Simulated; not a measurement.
# CrSn, r2SCAN: a self-consistent calculation at fixed positions

Program: an electronic-structure code (development build), plane waves with its own PAW datasets. The system is an isolated atom, molecule or cluster in a periodic box.

## Input

Lengths are in Å, energies in eV and positions fractional. Keys for the starting density, mixing and convergence are left out.

```yaml
crystal:
  lattice:
    - [10.651645, 0.0, 0.0]
    - [0.0, 10.964014, 0.0]
    - [0.0, 0.0, 13.685161]
  atoms:
    - { symbol: Cr, position: [0.480791853, 0.520154045, 0.380142561], spin: 6.0 }
    - { symbol: Sn, position: [0.519208147, 0.479845955, 0.619857439], spin: -2.0 }
kpoints:
  mp_grid: { grid: [1, 1, 1], shift: [0.0, 0.0, 0.0] }
magnetization:
  spin_polarized: true
scf:
  occupations: { method: fermi_dirac }
hamiltonian:
  pseudopotentials: { kind: paw }
  xc: r2scan
basis:
  ecutwfc: 500
```

## Result

- Free energy: -9415.4840 eV per cell, -4707.7420 eV per atom (its zero depends on the PAW datasets)
- Energy extrapolated to zero smearing: -9415.4327 eV per cell
- Valence electrons: 28
- k-points at the start of the run: 1
- Spin: collinear
- Total spin moment of the cell: about 3.9 μB

Electrons near each atom are the smooth valence density's integral over a sphere (radii in Å: Cr 1.40, Sn 1.40). The spheres may overlap, only waves up to 11 Å⁻¹ are summed, and the values aren't ionic charges. The spin moments are the program's own, from other spheres that don't overlap.

| Atom | Electrons | Spin moment, μB |
|---|---|---|
| Cr 1 | 12.74 | 4.78 |
| Sn 2 | 11.97 | -0.71 |

Long-wave Fourier components of the smooth valence density, as its integral over the cell times exp(-iG·r), in electrons:

| h k l | d, Å | Re | Im |
|---|---|---|---|
| 0 0 1 | 13.685 | -19.9 | 0.00 |
| 0 1 0 | 10.964 | -26.5 | 0.00 |
| 1 0 0 | 10.652 | -26.5 | 0.00 |
| 0 1 1 | 8.557 | 21.1 | 0.10 |
| 0 1 -1 | 8.557 | 16.6 | -0.17 |
| 1 0 1 | 8.406 | 16.7 | 0.17 |
| 1 0 -1 | 8.406 | 21.0 | -0.10 |
| 1 1 0 | 7.640 | 25.5 | 0.00 |
| 1 -1 0 | 7.640 | 24.9 | 0.02 |
| 0 0 2 | 6.843 | 1.75 | 0.50 |
| 1 1 1 | 6.671 | -18.2 | -0.32 |
| 1 1 -1 | 6.671 | -18.0 | 0.33 |
| 1 -1 1 | 6.671 | -13.5 | -0.27 |
| 1 -1 -1 | 6.671 | -21.9 | 0.10 |

This state isn't known to be the ground state.
